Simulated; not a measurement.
# As2Ho2Be2, r2SCAN: a self-consistent calculation at fixed positions

Program: an electronic-structure code (development build), plane waves with its own PAW datasets. The cell is a known structure type with other elements put in, then strained and with its atoms displaced. It was generated, and needn't be a real material.

## Input

Lengths are in Å, energies in eV and positions fractional. Keys for the starting density, mixing and convergence are left out.

```yaml
crystal:
  lattice:
    - [4.154906, -0.065802, -0.124746]
    - [-0.065802, 3.999795, 0.070448]
    - [-0.206934, 0.116862, 6.712099]
  atoms:
    - { symbol: As, position: [0.009848, 0.510019, 0.770681] }
    - { symbol: As, position: [0.499555, 0.009317, 0.21112] }
    - { symbol: Ho, position: [0.00763, 0.51636, 0.346302] }
    - { symbol: Ho, position: [0.490938, 0.009971, 0.64966] }
    - { symbol: Be, position: [0.003604, 0.008349, 0.997036] }
    - { symbol: Be, position: [0.488396, 0.502196, 0.001147] }
kpoints:
  mp_grid: { grid: [4, 5, 3], shift: [0.5, 0.0, 0.0] }
magnetization:
  spin_polarized: false
scf:
  occupations: { method: gaussian, width: 0.1255 }
  lower_state_search: standard
hamiltonian:
  pseudopotentials: { kind: paw }
  xc: r2scan
basis:
  ecutwfc: 500
```

## Result

- Free energy: -32574.6122 eV per cell, -5429.1020 eV per atom (its zero depends on the PAW datasets)
- Energy extrapolated to zero smearing: -32574.4660 eV per cell
- Valence electrons: 76
- k-points at the start of the run: 30
- Spin: not polarised

Electrons near each atom are the smooth valence density's integral over a sphere (radii in Å: As 1.40, Ho 1.40, Be 1.31). The spheres may overlap, only waves up to 11 Å⁻¹ are summed, and the values aren't ionic charges.

| Atom | Electrons |
|---|---|
| As 1 | 14.24 |
| As 2 | 14.25 |
| Ho 3 | 19.00 |
| Ho 4 | 18.99 |
| Be 5 | 1.69 |
| Be 6 | 1.71 |

Long-wave Fourier components of the smooth valence density, as its integral over the cell times exp(-iG·r), in electrons:

| h k l | d, Å | Re | Im |
|---|---|---|---|
| 0 0 1 | 6.700 | -13.8 | 0.04 |
| 1 0 0 | 4.148 | -0.01 | -2.58 |
| 0 1 0 | 3.997 | 0.03 | 0.67 |
| 1 0 -1 | 3.625 | -1.71 | 3.41 |
| 0 1 1 | 3.484 | 1.62 | 2.15 |
| 1 0 1 | 3.436 | -0.17 | -1.78 |
| 0 1 -1 | 3.383 | 0.22 | -2.90 |
| 0 0 2 | 3.350 | -28.1 | -2.54 |
| 1 -1 0 | 2.923 | -45.3 | -2.89 |
| 1 1 0 | 2.835 | -44.3 | 3.77 |
| 1 -1 -1 | 2.747 | 11.8 | 1.15 |
| 1 0 -2 | 2.686 | -1.39 | -29.4 |
| 1 1 -1 | 2.627 | 10.5 | -0.74 |
| 1 -1 1 | 2.616 | 11.3 | 1.15 |

This state isn't known to be the ground state.
